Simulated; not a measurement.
# Ba2CaWO6, PBE: a self-consistent calculation at fixed positions

Program: an electronic-structure code (development build), plane waves with its own PAW datasets. The cell is disordered. It was generated, and needn't be a real material.

## Input

Lengths are in Å, energies in eV and positions fractional. Keys for the starting density, mixing and convergence are left out.

```yaml
crystal:
  lattice:
    - [5.920379, -0.195175, 0.657665]
    - [-0.143465, 4.049904, 0.134801]
    - [0.108165, -0.736121, 6.7185]
  atoms:
    - { symbol: Ba, position: [0.818776, 0.375341, 0.849859] }
    - { symbol: Ba, position: [0.163558, 0.956534, 0.292137] }
    - { symbol: Ca, position: [0.738443, 0.428917, 0.394957] }
    - { symbol: W, position: [0.306222, 0.393045, 0.919286] }
    - { symbol: O, position: [0.530233, 0.814453, 0.776373] }
    - { symbol: O, position: [0.661055, 0.890531, 0.062447] }
    - { symbol: O, position: [0.278031, 0.601033, 0.566829] }
    - { symbol: O, position: [0.079405, 0.915074, 0.921072] }
    - { symbol: O, position: [0.506914, 0.570353, 0.166817] }
    - { symbol: O, position: [0.586075, 0.904367, 0.311962] }
kpoints:
  mp_grid: { grid: [3, 5, 3], shift: [0.5, 0.5, 0.0] }
magnetization:
  spin_polarized: false
scf:
  occupations: { method: fermi_dirac, width: 0.0652 }
  lower_state_search: "off"
hamiltonian:
  pseudopotentials: { kind: paw }
  xc: pbe
basis:
  ecutwfc: 420
```

## Result

- Free energy: -27494.3108 eV per cell, -2749.4311 eV per atom (its zero depends on the PAW datasets)
- Energy extrapolated to zero smearing: -27494.2700 eV per cell
- Valence electrons: 80
- k-points at the start of the run: 23
- Spin: not polarised

Electrons near each atom are the smooth valence density's integral over a sphere (radii in Å: Ba 1.40, Ca 1.40, W 1.40, O 0.95). The spheres may overlap, only waves up to 11 Å⁻¹ are summed, and the values aren't ionic charges.

| Atom | Electrons |
|---|---|
| Ba 1 | 7.55 |
| Ba 2 | 7.48 |
| Ca 3 | 8.56 |
| W 4 | 11.99 |
| O 5 | 5.45 |
| O 6 | 5.49 |
| O 7 | 5.40 |
| O 8 | 5.54 |
| O 9 | 5.59 |
| O 10 | 5.59 |

Long-wave Fourier components of the smooth valence density, as the integral over the cell of the density times exp(-iG·r), in electrons:

| h k l | d, Å | Re | Im |
|---|---|---|---|
| 0 0 1 | 6.687 | 13.0 | -2.16 |
| 1 0 0 | 5.901 | -12.7 | -1.81 |
| 1 0 1 | 4.727 | 5.27 | 0.58 |
| 1 0 -1 | 4.174 | -7.63 | -7.44 |
| 0 1 0 | 4.037 | -6.53 | 7.46 |
| 0 1 -1 | 3.566 | -0.12 | 3.75 |
| 1 -1 0 | 3.421 | 4.19 | 8.57 |
| 0 1 1 | 3.355 | 5.97 | -6.54 |
| 0 0 2 | 3.344 | -0.06 | 16.8 |
| 1 1 0 | 3.250 | 5.27 | -5.23 |
| 1 -1 1 | 3.221 | 7.38 | 2.68 |
| 1 0 2 | 3.079 | 3.54 | 0.18 |
| 2 0 0 | 2.951 | -7.72 | -8.86 |
| 1 1 1 | 2.938 | -8.47 | 4.72 |

This state isn't known to be the ground state.
